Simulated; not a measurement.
# Ti2Li2Sb2, r2SCAN0: a self-consistent calculation at fixed positions

Program: an electronic-structure code (development build), plane waves with its own PAW datasets. The cell is a known structure type with other elements put in, at an estimated volume. It was generated, and needn't be a real material.

## Input

Lengths are in Å, energies in eV and positions fractional. Keys for the starting density, mixing and convergence are left out.

```yaml
crystal:
  lattice:
    - [3.600035, 0.0, 0.0]
    - [0.0, 3.600035, 0.0]
    - [0.0, 0.0, 7.987036]
  atoms:
    - { symbol: Ti, position: [0.25, 0.25, 0.24875] }
    - { symbol: Ti, position: [0.75, 0.75, 0.75125] }
    - { symbol: Li, position: [0.75, 0.25, 0.0] }
    - { symbol: Li, position: [0.25, 0.75, 0.0] }
    - { symbol: Sb, position: [0.25, 0.25, 0.61556] }
    - { symbol: Sb, position: [0.75, 0.75, 0.38444] }
kpoints:
  mp_grid: { grid: [3, 3, 1], shift: [0, 0, 0] }
magnetization:
  spin_polarized: false
scf:
  occupations: { method: fermi_dirac }
hamiltonian:
  pseudopotentials: { kind: paw }
  xc: r2scan0
basis:
  ecutwfc: 500
```

## Result

The hybrid ran on the mesh above. Its free energy and density were then corrected to a 5×5×3 mesh, by adding the change that an r2SCAN run showed between the two meshes.

- Free energy: -18412.6586 eV per cell, -3068.7764 eV per atom (its zero depends on the PAW datasets)
- Valence electrons: 60
- k-points at the start of the run: 3
- Spin: not polarised

Electrons near each atom are the smooth valence density's integral over a sphere (radii in Å: Ti 1.40, Li 1.40, Sb 1.40). The spheres may overlap, only waves up to 11 Å⁻¹ are summed, and the values aren't ionic charges.

| Atom | Electrons |
|---|---|
| Ti 1 | 10.86 |
| Ti 2 | 10.86 |
| Li 3 | 2.95 |
| Li 4 | 2.95 |
| Sb 5 | 13.35 |
| Sb 6 | 13.35 |

Long-wave Fourier components of the smooth valence density, as its integral over the cell times exp(-iG·r), in electrons:

| h k l | d, Å | Re | Im |
|---|---|---|---|
| 0 0 1 | 7.987 | -14.9 | 0.00 |
| 0 0 2 | 3.994 | -10.6 | 0.00 |
| 0 1 1 | 3.282 | -2.75 | 0.00 |
| 0 1 -1 | 3.282 | 2.75 | 0.00 |
| 1 0 1 | 3.282 | -2.75 | 0.00 |
| 1 0 -1 | 3.282 | 2.75 | 0.00 |
| 0 1 2 | 2.674 | -15.9 | 0.00 |
| 0 1 -2 | 2.674 | 15.9 | 0.00 |
| 1 0 2 | 2.674 | -15.9 | 0.00 |
| 1 0 -2 | 2.674 | 15.9 | 0.00 |
| 0 0 3 | 2.662 | 12.8 | 0.00 |
| 1 1 0 | 2.546 | -24.5 | 0.00 |
| 1 -1 0 | 2.546 | 24.5 | 0.00 |
| 1 1 1 | 2.425 | 13.9 | 0.00 |

This state isn't known to be the ground state.
